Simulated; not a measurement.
# Br8Pa2, r2SCAN: a self-consistent calculation at fixed positions

Program: an electronic-structure code (development build), plane waves with its own PAW datasets. The cell is strained, with displaced atoms. It was generated, and needn't be a real material.

## Input

Lengths are in Å, energies in eV and positions fractional. Keys for the starting density, mixing and convergence are left out.

```yaml
crystal:
  lattice:
    - [-4.432676, 4.950849, 4.074088]
    - [4.686271, -4.599146, 3.965289]
    - [4.038713, 4.205183, -3.684063]
  atoms:
    - { symbol: Br, position: [0.377714, 0.842876, 0.580182] }
    - { symbol: Br, position: [0.785871, 0.733293, 0.441726] }
    - { symbol: Br, position: [0.74755, 0.801764, 0.93862] }
    - { symbol: Br, position: [0.809547, 0.390856, 0.066656] }
    - { symbol: Br, position: [0.628136, 0.186067, 0.439601] }
    - { symbol: Br, position: [0.183318, 0.639398, 0.932775] }
    - { symbol: Br, position: [0.229811, 0.183221, 0.080071] }
    - { symbol: Br, position: [0.190984, 0.232313, 0.545273] }
    - { symbol: Pa, position: [0.134584, 0.886276, 0.243582] }
    - { symbol: Pa, position: [0.871858, 0.134256, 0.746355] }
kpoints:
  mp_grid: { grid: [3, 3, 3], shift: [0.5, 0.5, 0.5] }
magnetization:
  spin_polarized: false
scf:
  occupations: { method: gaussian, width: 0.0248 }
  lower_state_search: "off"
hamiltonian:
  pseudopotentials: { kind: paw }
  xc: r2scan
basis:
  ecutwfc: 500
```

## Result

- Free energy: -49672.7619 eV per cell, -4967.2762 eV per atom (its zero depends on the PAW datasets)
- Energy extrapolated to zero smearing: -49672.7599 eV per cell
- Valence electrons: 82
- k-points at the start of the run: 14
- Spin: not polarised

Electrons near each atom are the smooth valence density's integral over a sphere (radii in Å: Br 1.40, Pa 1.40). The spheres may overlap, only waves up to 11 Å⁻¹ are summed, and the values aren't ionic charges.

| Atom | Electrons |
|---|---|
| Br 1 | 6.15 |
| Br 2 | 6.13 |
| Br 3 | 6.13 |
| Br 4 | 6.16 |
| Br 5 | 6.17 |
| Br 6 | 6.20 |
| Br 7 | 6.21 |
| Br 8 | 6.23 |
| Pa 9 | 9.69 |
| Pa 10 | 9.59 |

Long-wave Fourier components of the smooth valence density, as its integral over the cell times exp(-iG·r), in electrons:

| h k l | d, Å | Re | Im |
|---|---|---|---|
| 1 -1 0 | 6.594 | -0.27 | -2.28 |
| 1 0 0 | 6.299 | 13.6 | 0.36 |
| 0 1 0 | 6.100 | 15.2 | -0.30 |
| 0 0 1 | 6.012 | -0.26 | -0.40 |
| 0 1 -1 | 5.757 | -13.0 | 2.25 |
| 1 0 -1 | 5.691 | 15.9 | -0.02 |
| 1 -1 1 | 4.550 | -20.4 | -2.57 |
| 1 -1 -1 | 4.342 | 19.2 | 1.99 |
| 1 1 -1 | 4.001 | 2.63 | -0.28 |
| 2 -1 0 | 3.793 | -0.38 | 0.09 |
| 1 -2 0 | 3.663 | -0.65 | 0.39 |
| 1 0 1 | 3.655 | 1.02 | -0.56 |
| 1 -2 1 | 3.640 | 1.56 | -0.84 |
| 2 -1 -1 | 3.591 | 1.76 | 0.03 |

This state isn't known to be the ground state.
